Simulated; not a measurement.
# Li2PbSiS4, PBE: a self-consistent calculation at fixed positions

Program: an electronic-structure code (development build), plane waves with its own PAW datasets. The cell is strained, with displaced atoms. It was generated, and needn't be a real material.

## Input

Lengths are in Å, energies in eV and positions fractional. Keys for the starting density, mixing and convergence are left out.

```yaml
crystal:
  lattice:
    - [-3.205194, 3.188503, 3.92164]
    - [3.194125, -3.198408, 3.920668]
    - [3.284368, 3.277582, -3.929917]
  atoms:
    - { symbol: Li, position: [0.785404, 0.282154, 0.522783] }
    - { symbol: Li, position: [0.272276, 0.767778, 0.509948] }
    - { symbol: Pb, position: [0.492555, 0.495774, 0.971886] }
    - { symbol: Si, position: [0.016098, 0.997664, 0.991215] }
    - { symbol: S, position: [0.357313, 0.339687, 0.383634] }
    - { symbol: S, position: [0.625665, 0.050983, 8.5e-05] }
    - { symbol: S, position: [0.951601, 0.970802, 0.600283] }
    - { symbol: S, position: [0.020087, 0.675354, 0.017549] }
kpoints:
  mp_grid: { grid: [4, 4, 4], shift: [0.0, 0.5, 0.0] }
magnetization:
  spin_polarized: false
scf:
  occupations: { method: fermi_dirac }
  lower_state_search: "off"
hamiltonian:
  pseudopotentials: { kind: paw }
  xc: pbe
basis:
  ecutwfc: 420
```

## Result

- Free energy: -16566.8906 eV per cell, -2070.8613 eV per atom (its zero depends on the PAW datasets)
- Energy extrapolated to zero smearing: -16566.8906 eV per cell
- Valence electrons: 48
- k-points at the start of the run: 32
- Spin: not polarised

Electrons near each atom are the smooth valence density's integral over a sphere (radii in Å: Li 1.40, Pb 1.40, Si 1.40, S 1.32). The spheres may overlap, only waves up to 11 Å⁻¹ are summed, and the values aren't ionic charges.

| Atom | Electrons |
|---|---|
| Li 1 | 2.86 |
| Li 2 | 2.80 |
| Pb 3 | 11.79 |
| Si 4 | 3.95 |
| S 5 | 5.42 |
| S 6 | 5.30 |
| S 7 | 5.40 |
| S 8 | 5.54 |

Long-wave Fourier components of the smooth valence density, as its integral over the cell times exp(-iG·r), in electrons:

| h k l | d, Å | Re | Im |
|---|---|---|---|
| 1 0 -1 | 5.001 | -5.13 | 1.26 |
| 0 1 -1 | 4.994 | -5.06 | 1.80 |
| 0 1 0 | 4.987 | -4.14 | -0.63 |
| 1 0 0 | 4.982 | -5.35 | -0.29 |
| 0 0 1 | 4.633 | 9.71 | 1.57 |
| 1 -1 0 | 4.521 | 10.0 | -1.47 |
| 1 1 -1 | 3.921 | 0.38 | -0.28 |
| 1 -1 -1 | 3.239 | 4.61 | -2.23 |
| 1 -1 1 | 3.232 | 3.12 | -0.22 |
| 1 1 -2 | 2.998 | 11.2 | 5.79 |
| 1 1 0 | 2.987 | 11.3 | 7.87 |
| 2 0 -1 | 2.962 | 12.3 | -9.51 |
| 0 2 -1 | 2.962 | 10.4 | -10.2 |
| 1 0 -2 | 2.743 | -7.12 | 7.19 |

This state isn't known to be the ground state.
